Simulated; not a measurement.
# Pt4Ca2Cd8, PBE: a self-consistent calculation at fixed positions

Program: an electronic-structure code (development build), plane waves with its own PAW datasets. The cell is a known structure type with other elements put in, then strained and with its atoms displaced. It was generated, and needn't be a real material.

## Input

Lengths are in Å, energies in eV and positions fractional. Keys for the starting density, mixing and convergence are left out.

```yaml
crystal:
  lattice:
    - [8.174676, -0.176867, 0.071054]
    - [-0.176867, 8.463657, -0.005515]
    - [0.03867, -0.003001, 4.464087]
  atoms:
    - { symbol: Pt, position: [0.305472, 0.282192, 0.988173] }
    - { symbol: Pt, position: [0.233702, 0.773022, 0.492253] }
    - { symbol: Pt, position: [0.729282, 0.717664, 0.974322] }
    - { symbol: Pt, position: [0.805368, 0.216171, 0.51477] }
    - { symbol: Ca, position: [0.981251, 0.00041, 0.015074] }
    - { symbol: Ca, position: [0.512422, 0.528463, 0.488754] }
    - { symbol: Cd, position: [0.841175, 0.43962, 0.969963] }
    - { symbol: Cd, position: [0.073743, 0.338437, 0.486595] }
    - { symbol: Cd, position: [0.13991, 0.616398, 0.003361] }
    - { symbol: Cd, position: [0.917128, 0.645443, 0.444553] }
    - { symbol: Cd, position: [0.361196, 0.103595, 0.479823] }
    - { symbol: Cd, position: [0.583512, 0.164324, 0.995544] }
    - { symbol: Cd, position: [0.656385, 0.918709, 0.474417] }
    - { symbol: Cd, position: [0.425249, 0.845787, 0.996275] }
kpoints:
  mp_grid: { grid: [3, 2, 4], shift: [0.0, 0.0, 0.5] }
magnetization:
  spin_polarized: false
scf:
  occupations: { method: fermi_dirac }
  lower_state_search: "off"
hamiltonian:
  pseudopotentials: { kind: paw }
  xc: pbe
basis:
  ecutwfc: 420
```

## Result

- Free energy: -119765.5960 eV per cell, -8554.6854 eV per atom (its zero depends on the PAW datasets)
- Energy extrapolated to zero smearing: -119765.4869 eV per cell
- Valence electrons: 252
- k-points at the start of the run: 12
- Spin: not polarised

Electrons near each atom are the smooth valence density's integral over a sphere (radii in Å: Pt 1.40, Ca 1.40, Cd 1.40). The spheres may overlap, only waves up to 11 Å⁻¹ are summed, and the values aren't ionic charges.

| Atom | Electrons |
|---|---|
| Pt 1 | 16.93 |
| Pt 2 | 16.96 |
| Pt 3 | 17.02 |
| Pt 4 | 17.03 |
| Ca 5 | 8.32 |
| Ca 6 | 8.32 |
| Cd 7 | 18.91 |
| Cd 8 | 18.92 |
| Cd 9 | 18.87 |
| Cd 10 | 18.91 |
| Cd 11 | 18.81 |
| Cd 12 | 18.90 |
| Cd 13 | 18.82 |
| Cd 14 | 18.84 |

Long-wave Fourier components of the smooth valence density, as its integral over the cell times exp(-iG·r), in electrons:

| h k l | d, Å | Re | Im |
|---|---|---|---|
| 0 1 0 | 8.458 | -1.88 | 3.45 |
| 1 0 0 | 8.168 | -0.77 | 6.12 |
| 1 -1 0 | 6.004 | -50.7 | -4.84 |
| 1 1 0 | 5.755 | -50.7 | 1.30 |
| 0 0 1 | 4.464 | 0.90 | -5.34 |
| 0 2 0 | 4.229 | -36.5 | -11.4 |
| 2 0 0 | 4.084 | -17.5 | 11.7 |
| 0 1 -1 | 3.949 | -19.7 | 8.59 |
| 0 1 1 | 3.946 | -9.02 | 3.61 |
| 1 0 1 | 3.946 | -19.1 | -0.99 |
| 1 0 -1 | 3.889 | -13.0 | 4.78 |
| 1 -2 0 | 3.822 | -0.41 | 17.3 |
| 2 -1 0 | 3.741 | -10.5 | 5.32 |
| 1 2 0 | 3.692 | 5.17 | 9.70 |

This state isn't known to be the ground state.
